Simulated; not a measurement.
# Na4Ag2As2, PBE: a self-consistent calculation at fixed positions

Program: an electronic-structure code (development build), plane waves with its own PAW datasets. The cell is disordered. It was generated, and needn't be a real material.

## Input

Lengths are in Å, energies in eV and positions fractional. Keys for the starting density, mixing and convergence are left out.

```yaml
crystal:
  lattice:
    - [5.42269, 0.244345, 0.512692]
    - [0.019761, 6.00276, -1.084848]
    - [-0.164726, -0.265191, 6.200097]
  atoms:
    - { symbol: Na, position: [0.530635, 0.780776, 0.196911] }
    - { symbol: Na, position: [0.048874, 0.796269, 0.947484] }
    - { symbol: Na, position: [0.575445, 0.900541, 0.713646] }
    - { symbol: Na, position: [0.73461, 0.395453, 0.710324] }
    - { symbol: Ag, position: [0.18461, 0.554976, 0.473534] }
    - { symbol: Ag, position: [0.230259, 0.270055, 0.03221] }
    - { symbol: As, position: [0.712211, 0.226824, 0.123396] }
    - { symbol: As, position: [0.102098, 0.033615, 0.596438] }
kpoints:
  mp_grid: { grid: [4, 3, 3], shift: [0.5, 0.0, 0.5] }
magnetization:
  spin_polarized: false
scf:
  occupations: { method: fermi_dirac }
  lower_state_search: "off"
hamiltonian:
  pseudopotentials: { kind: paw }
  xc: pbe
basis:
  ecutwfc: 420
```

## Result

- Free energy: -30839.0180 eV per cell, -3854.8772 eV per atom (its zero depends on the PAW datasets)
- Energy extrapolated to zero smearing: -30838.9736 eV per cell
- Valence electrons: 104
- k-points at the start of the run: 18
- Spin: not polarised

Electrons near each atom are the smooth valence density's integral over a sphere (radii in Å: Na 1.40, Ag 1.40, As 1.40). The spheres may overlap, only waves up to 11 Å⁻¹ are summed, and the values aren't ionic charges.

| Atom | Electrons |
|---|---|
| Na 1 | 8.26 |
| Na 2 | 8.32 |
| Na 3 | 8.35 |
| Na 4 | 8.28 |
| Ag 5 | 17.91 |
| Ag 6 | 17.95 |
| As 7 | 13.81 |
| As 8 | 13.81 |

Long-wave Fourier components of the smooth valence density, as the integral over the cell of the density times exp(-iG·r), in electrons:

| h k l | d, Å | Re | Im |
|---|---|---|---|
| 0 0 1 | 6.040 | 4.81 | 2.71 |
| 0 1 0 | 5.945 | 1.08 | -11.9 |
| 1 0 0 | 5.435 | 8.10 | -16.2 |
| 0 1 -1 | 4.804 | 11.3 | -26.4 |
| 1 0 1 | 4.198 | -9.55 | 17.3 |
| 1 1 0 | 4.107 | 2.06 | 3.45 |
| 1 -1 0 | 3.922 | -4.25 | 8.73 |
| 1 0 -1 | 3.899 | -6.39 | 0.78 |
| 0 1 1 | 3.832 | 2.07 | -8.82 |
| 1 -1 1 | 3.639 | 21.4 | -2.35 |
| 1 1 -1 | 3.561 | -16.2 | -0.66 |
| 1 1 1 | 3.252 | -0.34 | 2.60 |
| 1 -1 -1 | 3.024 | -4.63 | -12.0 |
| 0 0 2 | 3.020 | 15.5 | -26.4 |

This state isn't known to be the ground state.
